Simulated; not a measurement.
# GdGa3Cu, r2SCAN: a self-consistent calculation at fixed positions

Program: an electronic-structure code (development build), plane waves with its own PAW datasets. The cell is a crystal's, with a point defect. It was generated, and needn't be a real material.

## Input

Lengths are in Å, energies in eV and positions fractional. Keys for the starting density, mixing and convergence are left out.

```yaml
crystal:
  lattice:
    - [0.003074, 4.088577, 0.000668]
    - [4.05036, 0.003074, -0.026242]
    - [2.060269, 2.044971, -5.183562]
  atoms:
    - { symbol: Gd, position: [0.104347, 0.107768, 0.777952] }
    - { symbol: Ga, position: [0.481139, 0.475758, 0.97831] }
    - { symbol: Cu, position: [0.890921, 0.344996, 0.261947] }
    - { symbol: Ga, position: [0.349013, 0.864941, 0.25924] }
    - { symbol: Ga, position: [0.743645, 0.722011, 0.543127] }
kpoints:
  mp_grid: { grid: [5, 5, 4], shift: [0.5, 0.0, 0.5] }
magnetization:
  spin_polarized: false
scf:
  occupations: { method: cold, width: 0.2526 }
hamiltonian:
  pseudopotentials: { kind: paw }
  xc: r2scan
basis:
  ecutwfc: 500
```

## Result

- Free energy: -27342.3121 eV per cell, -5468.4624 eV per atom (its zero depends on the PAW datasets)
- Energy extrapolated to zero smearing: -27342.3552 eV per cell
- Valence electrons: 76
- k-points at the start of the run: 50
- Spin: not polarised

Electrons near each atom are the smooth valence density's integral over a sphere (radii in Å: Gd 1.40, Ga 1.40, Cu 1.40). The spheres may overlap, only waves up to 11 Å⁻¹ are summed, and the values aren't ionic charges.

| Atom | Electrons |
|---|---|
| Gd 1 | 15.88 |
| Ga 2 | 12.55 |
| Cu 3 | 18.72 |
| Ga 4 | 12.31 |
| Ga 5 | 12.50 |

Long-wave Fourier components of the smooth valence density, as its integral over the cell times exp(-iG·r), in electrons:

| h k l | d, Å | Re | Im |
|---|---|---|---|
| 0 0 1 | 5.170 | 0.92 | -9.52 |
| 1 0 0 | 3.803 | 5.78 | 3.23 |
| 1 0 1 | 3.802 | -1.79 | -10.8 |
| 0 1 1 | 3.788 | -6.64 | -2.12 |
| 0 1 0 | 3.755 | -4.44 | -4.86 |
| 1 1 1 | 2.880 | 4.03 | 1.99 |
| 1 -1 0 | 2.875 | 5.20 | 1.91 |
| 0 1 2 | 2.642 | -6.50 | 16.8 |
| 1 0 -1 | 2.636 | -12.4 | -10.8 |
| 1 0 2 | 2.635 | -14.8 | 11.3 |
| 0 1 -1 | 2.608 | -4.03 | -17.4 |
| 0 0 2 | 2.585 | -15.0 | 4.07 |
| 1 1 2 | 2.525 | 0.17 | 37.2 |
| 1 -1 -1 | 2.523 | 0.14 | -32.4 |

A later search on this cell and these settings reached a state 2.1 meV per atom lower, so the state above isn't the ground state.
